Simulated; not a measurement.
# Te6CdSn, a composed functional: a self-consistent calculation at fixed positions

Program: an electronic-structure code (development build), plane waves with its own PAW datasets. The cell is a known structure type with other elements put in, then strained and with its atoms displaced. It was generated, and needn't be a real material.

## Input

Lengths are in Å, energies in eV and positions fractional. Keys for the starting density, mixing and convergence are left out.

```yaml
crystal:
  lattice:
    - [-4.252146, 4.380894, 3.585708]
    - [4.31056, -4.302563, 3.562118]
    - [4.312243, 4.362659, -3.492934]
  atoms:
    - { symbol: Te, position: [0.493539, 0.980671, 0.504223] }
    - { symbol: Te, position: [0.958717, 0.466566, 0.491077] }
    - { symbol: Cd, position: [0.488621, 0.48329, 0.005063] }
    - { symbol: Sn, position: [0.983846, 0.998742, 0.966827] }
    - { symbol: Te, position: [0.899583, 0.917914, 0.376413] }
    - { symbol: Te, position: [0.03359, 0.406175, 0.98029] }
    - { symbol: Te, position: [0.631656, 0.669281, 0.704444] }
    - { symbol: Te, position: [0.441669, 0.080467, 0.96174] }
kpoints:
  mp_grid: { grid: [2, 2, 2], shift: [0, 0, 0] }
magnetization:
  spin_polarized: false
scf:
  occupations: { method: cold, width: 0.0305 }
hamiltonian:
  pseudopotentials: { kind: paw }
  xc: { preset: r2scan0, exx: 0.39 }
basis:
  ecutwfc: 500
```

## Result

The hybrid ran on the mesh above. Its free energy and density were then corrected to a 3×3×3 mesh, by adding the change that an r2SCAN run showed between the two meshes.

- Free energy: -56270.8314 eV per cell, -7033.8539 eV per atom (its zero depends on the PAW datasets)
- Valence electrons: 130
- k-points at the start of the run: 8
- Spin: not polarised

Electrons near each atom are the smooth valence density's integral over a sphere (radii in Å: Te 1.40, Cd 1.40, Sn 1.40). The spheres may overlap, only waves up to 11 Å⁻¹ are summed, and the values aren't ionic charges.

| Atom | Electrons |
|---|---|
| Te 1 | 13.79 |
| Te 2 | 13.80 |
| Cd 3 | 18.73 |
| Sn 4 | 12.48 |
| Te 5 | 13.92 |
| Te 6 | 14.03 |
| Te 7 | 14.39 |
| Te 8 | 14.01 |

Long-wave Fourier components of the smooth valence density, as its integral over the cell times exp(-iG·r), in electrons:

| h k l | d, Å | Re | Im |
|---|---|---|---|
| 0 0 1 | 6.180 | 15.3 | 10.0 |
| 1 -1 0 | 6.097 | 10.9 | 5.08 |
| 1 0 0 | 5.591 | -4.05 | 13.0 |
| 0 1 0 | 5.545 | -0.03 | 1.47 |
| 0 1 -1 | 5.475 | -7.98 | -13.2 |
| 1 0 -1 | 5.459 | -7.60 | -3.03 |
| 1 -1 1 | 4.371 | 21.6 | -0.12 |
| 1 -1 -1 | 4.311 | 23.3 | -4.06 |
| 1 1 -1 | 3.573 | 4.87 | 12.0 |
| 1 0 1 | 3.476 | -10.9 | -27.3 |
| 0 1 1 | 3.449 | -14.1 | -24.4 |
| 2 -1 0 | 3.425 | -8.43 | 29.2 |
| 0 1 -2 | 3.399 | -5.68 | -36.6 |
| 1 -2 0 | 3.393 | 1.32 | -31.2 |

This state isn't known to be the ground state.
